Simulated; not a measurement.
# Zr4Pd2, PBE +U: a self-consistent calculation at fixed positions

Program: an electronic-structure code (development build), plane waves with its own PAW datasets. The cell is strained, with displaced atoms. It was generated, and needn't be a real material.

## Input

Lengths are in Å, energies in eV and positions fractional. Keys for the starting density, mixing and convergence are left out.

```yaml
crystal:
  lattice:
    - [-1.687632, 1.655217, 5.569394]
    - [3.29621, 0.004116, -0.025264]
    - [0.008231, 6.731975, -0.031251]
  atoms:
    - { symbol: Zr, position: [0.686883, 0.352127, 0.322438] }
    - { symbol: Zr, position: [0.684759, 0.34877, 0.835777] }
    - { symbol: Zr, position: [0.312958, 0.651974, 0.162955] }
    - { symbol: Zr, position: [0.308125, 0.643055, 0.672958] }
    - { symbol: Pd, position: [0.006611, 0.003043, 0.002106] }
    - { symbol: Pd, position: [0.00853, 0.021545, 0.500018] }
kpoints:
  mp_grid: { grid: [3, 6, 3], shift: [0.5, 0.0, 0.0] }
magnetization:
  spin_polarized: false
scf:
  occupations: { method: methfessel_paxton, width: 0.0105 }
  lower_state_search: "off"
hamiltonian:
  pseudopotentials: { kind: paw }
  xc: pbe
  hubbard:
    projectors: all-electron-ortho-atomic
    sites: [{ species: Zr, l: d, u_eff: 3.46 }]
basis:
  ecutwfc: 420
```

## Result

- Free energy: -30669.0258 eV per cell, -5111.5043 eV per atom (its zero depends on the PAW datasets)
- Energy extrapolated to zero smearing: -30669.0258 eV per cell
- Valence electrons: 84
- k-points at the start of the run: 28
- Spin: not polarised

Electrons near each atom are the smooth valence density's integral over a sphere (radii in Å: Zr 1.40, Pd 1.40). The spheres may overlap, only waves up to 11 Å⁻¹ are summed, and the values aren't ionic charges.

| Atom | Electrons |
|---|---|
| Zr 1 | 9.94 |
| Zr 2 | 9.95 |
| Zr 3 | 9.99 |
| Zr 4 | 9.96 |
| Pd 5 | 17.42 |
| Pd 6 | 17.37 |

Eigenvalues of the Hubbard occupation matrices (for one spin):

- Zr 1 4d: 0.21 0.29 0.30 0.36 0.38
- Zr 2 4d: 0.22 0.29 0.30 0.36 0.38
- Zr 3 4d: 0.22 0.28 0.32 0.37 0.37
- Zr 4 4d: 0.21 0.28 0.32 0.36 0.38

Long-wave Fourier components of the smooth valence density, as the integral over the cell of the density times exp(-iG·r), in electrons:

| h k l | d, Å | Re | Im |
|---|---|---|---|
| 0 0 1 | 6.460 | 1.29 | -0.31 |
| 1 0 0 | 5.564 | 16.8 | -1.67 |
| 1 0 1 | 4.963 | 0.08 | 0.33 |
| 1 0 -1 | 3.729 | -1.10 | 0.35 |
| 0 0 2 | 3.230 | 11.3 | -0.60 |
| 1 0 2 | 3.213 | 9.90 | -1.93 |
| 1 -1 0 | 3.173 | 11.5 | 0.66 |
| 0 1 0 | 3.147 | 9.43 | -1.98 |
| 1 -1 1 | 2.935 | -0.85 | -1.37 |
| 0 1 1 | 2.930 | -0.25 | 1.05 |
| 2 0 1 | 2.865 | -0.30 | 0.03 |
| 2 0 0 | 2.782 | 6.85 | -2.43 |
| 1 -1 -1 | 2.768 | 0.00 | -1.20 |
| 0 1 -1 | 2.738 | -0.05 | 1.47 |

This state isn't known to be the ground state.
